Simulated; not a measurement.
# Pt4Zr4Ge4, a composed functional: a self-consistent calculation at fixed positions

Program: an electronic-structure code (development build), plane waves with its own PAW datasets. The cell is strained, with displaced atoms. It was generated, and needn't be a real material.

## Input

Lengths are in Å, energies in eV and positions fractional. Keys for the starting density, mixing and convergence are left out.

```yaml
crystal:
  lattice:
    - [6.399348, 0.143297, 0.016326]
    - [0.085555, 3.943088, -0.043282]
    - [0.018794, -0.083454, 7.64549]
  atoms:
    - { symbol: Pt, position: [0.154094, 0.264508, 0.076607] }
    - { symbol: Pt, position: [0.339091, 0.717568, 0.556045] }
    - { symbol: Pt, position: [0.656963, 0.233652, 0.428868] }
    - { symbol: Pt, position: [0.852309, 0.762184, 0.936738] }
    - { symbol: Zr, position: [0.029037, 0.200793, 0.674434] }
    - { symbol: Zr, position: [0.463785, 0.739354, 0.19968] }
    - { symbol: Zr, position: [0.517994, 0.260566, 0.825129] }
    - { symbol: Zr, position: [0.978594, 0.768537, 0.303468] }
    - { symbol: Ge, position: [0.260384, 0.249785, 0.391619] }
    - { symbol: Ge, position: [0.285792, 0.792745, 0.868544] }
    - { symbol: Ge, position: [0.747667, 0.221036, 0.132204] }
    - { symbol: Ge, position: [0.760541, 0.71889, 0.599393] }
kpoints:
  mp_grid: { grid: [3, 5, 3], shift: [0.0, 0.5, 0.0] }
magnetization:
  spin_polarized: false
scf:
  occupations: { method: fermi_dirac, width: 0.0106 }
  lower_state_search: "off"
hamiltonian:
  pseudopotentials: { kind: paw }
  xc: { exchange: r2scan, correlation: pbesol }
basis:
  ecutwfc: 500
```

## Result

- Free energy: -84251.9540 eV per cell, -7020.9962 eV per atom (its zero depends on the PAW datasets)
- Energy extrapolated to zero smearing: -84251.9540 eV per cell
- Valence electrons: 176
- k-points at the start of the run: 23
- Spin: not polarised

Electrons near each atom are the smooth valence density's integral over a sphere (radii in Å: Pt 1.40, Zr 1.40, Ge 1.40). The spheres may overlap, only waves up to 11 Å⁻¹ are summed, and the values aren't ionic charges.

| Atom | Electrons |
|---|---|
| Pt 1 | 17.29 |
| Pt 2 | 17.49 |
| Pt 3 | 17.46 |
| Pt 4 | 17.19 |
| Zr 5 | 10.17 |
| Zr 6 | 10.17 |
| Zr 7 | 10.20 |
| Zr 8 | 10.21 |
| Ge 9 | 13.88 |
| Ge 10 | 13.67 |
| Ge 11 | 13.73 |
| Ge 12 | 13.57 |

Long-wave Fourier components of the smooth valence density, as the integral over the cell of the density times exp(-iG·r), in electrons:

| h k l | d, Å | Re | Im |
|---|---|---|---|
| 0 0 1 | 7.644 | -3.80 | -4.55 |
| 1 0 0 | 6.395 | -1.57 | -1.88 |
| 1 0 1 | 4.919 | 16.6 | 0.01 |
| 1 0 -1 | 4.891 | 12.4 | 1.39 |
| 0 1 0 | 3.939 | 3.53 | -0.27 |
| 0 0 2 | 3.822 | 18.0 | 0.92 |
| 0 1 -1 | 3.534 | 27.0 | -0.45 |
| 0 1 1 | 3.471 | -18.3 | -0.30 |
| 1 1 0 | 3.422 | 3.68 | 2.26 |
| 1 -1 0 | 3.290 | 3.27 | 1.21 |
| 1 0 2 | 3.289 | 8.25 | -6.24 |
| 1 0 -2 | 3.272 | -7.57 | 8.96 |
| 2 0 0 | 3.197 | -32.1 | 7.61 |
| 1 1 -1 | 3.142 | -10.9 | -1.37 |

This state isn't known to be the ground state.
